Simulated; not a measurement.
# K4N4C4S4, a composed functional: a self-consistent calculation at fixed positions

Program: an electronic-structure code (development build), plane waves with its own PAW datasets. The cell matches entry 1010625 of the Crystallography Open Database, at 1.005 times its volume per atom.

## Input

Lengths are in Å, energies in eV and positions fractional. Keys for the starting density, mixing and convergence are left out.

```yaml
crystal:
  lattice:
    - [6.671735, 0.0, 0.0]
    - [0.0, 7.593356, 0.0]
    - [0.0, 0.0, 6.646691]
  atoms:
    - { symbol: K, position: [0.212, 0.0, 0.75] }
    - { symbol: K, position: [0.788, 0.5, 0.25] }
    - { symbol: K, position: [0.788, 0.0, 0.25] }
    - { symbol: K, position: [0.212, 0.5, 0.75] }
    - { symbol: "N", position: [0.08, 0.25, 0.4] }
    - { symbol: "N", position: [0.92, 0.25, 0.9] }
    - { symbol: "N", position: [0.08, 0.75, 0.1] }
    - { symbol: "N", position: [0.92, 0.75, 0.6] }
    - { symbol: C, position: [0.205, 0.25, 0.28] }
    - { symbol: C, position: [0.795, 0.25, 0.78] }
    - { symbol: C, position: [0.205, 0.75, 0.22] }
    - { symbol: C, position: [0.795, 0.75, 0.72] }
    - { symbol: S, position: [0.385, 0.25, 0.095] }
    - { symbol: S, position: [0.615, 0.25, 0.595] }
    - { symbol: S, position: [0.385, 0.75, 0.405] }
    - { symbol: S, position: [0.615, 0.75, 0.905] }
kpoints:
  mp_grid: { grid: [3, 3, 3], shift: [0.0, 0.5, 0.0] }
magnetization:
  spin_polarized: false
scf:
  occupations: { method: cold, width: 0.0575 }
  lower_state_search: "off"
hamiltonian:
  pseudopotentials: { kind: paw }
  xc: { exchange: rpbe, correlation: none }
basis:
  ecutwfc: 420
```

## Result

- Free energy: -12150.8557 eV per cell, -759.4285 eV per atom (its zero depends on the PAW datasets)
- Energy extrapolated to zero smearing: -12150.8557 eV per cell
- Valence electrons: 96
- k-points at the start of the run: 8
- Spin: not polarised

Electrons near each atom are the smooth valence density's integral over a sphere (radii in Å: K 1.40, N 1.02, C 1.06, S 1.32). The spheres may overlap, only waves up to 11 Å⁻¹ are summed, and the values aren't ionic charges.

| Atom | Electrons |
|---|---|
| K 1 | 7.83 |
| K 2 | 7.83 |
| K 3 | 7.83 |
| K 4 | 7.83 |
| N 5 | 5.37 |
| N 6 | 5.37 |
| N 7 | 5.37 |
| N 8 | 5.37 |
| C 9 | 4.82 |
| C 10 | 4.82 |
| C 11 | 4.82 |
| C 12 | 4.82 |
| S 13 | 5.55 |
| S 14 | 5.55 |
| S 15 | 5.55 |
| S 16 | 5.55 |

Long-wave Fourier components of the smooth valence density, as its integral over the cell times exp(-iG·r), in electrons:

| h k l | d, Å | Re | Im |
|---|---|---|---|
| 1 0 0 | 6.672 | 12.1 | 0.00 |
| 1 0 1 | 4.709 | 3.42 | 0.00 |
| 1 0 -1 | 4.709 | -3.42 | 0.00 |
| 1 1 1 | 4.002 | -0.18 | 0.00 |
| 1 1 -1 | 4.002 | -0.18 | 0.00 |
| 1 -1 1 | 4.002 | 0.18 | 0.00 |
| 1 -1 -1 | 4.002 | 0.18 | 0.00 |
| 0 2 0 | 3.797 | -17.0 | 0.00 |
| 2 0 0 | 3.336 | -18.2 | 0.00 |
| 0 0 2 | 3.323 | -21.7 | 0.00 |
| 1 2 0 | 3.300 | -1.67 | 0.00 |
| 1 -2 0 | 3.300 | -1.67 | 0.00 |
| 0 1 2 | 3.045 | 6.39 | 0.00 |
| 0 1 -2 | 3.045 | -6.39 | 0.00 |

This state isn't known to be the ground state.
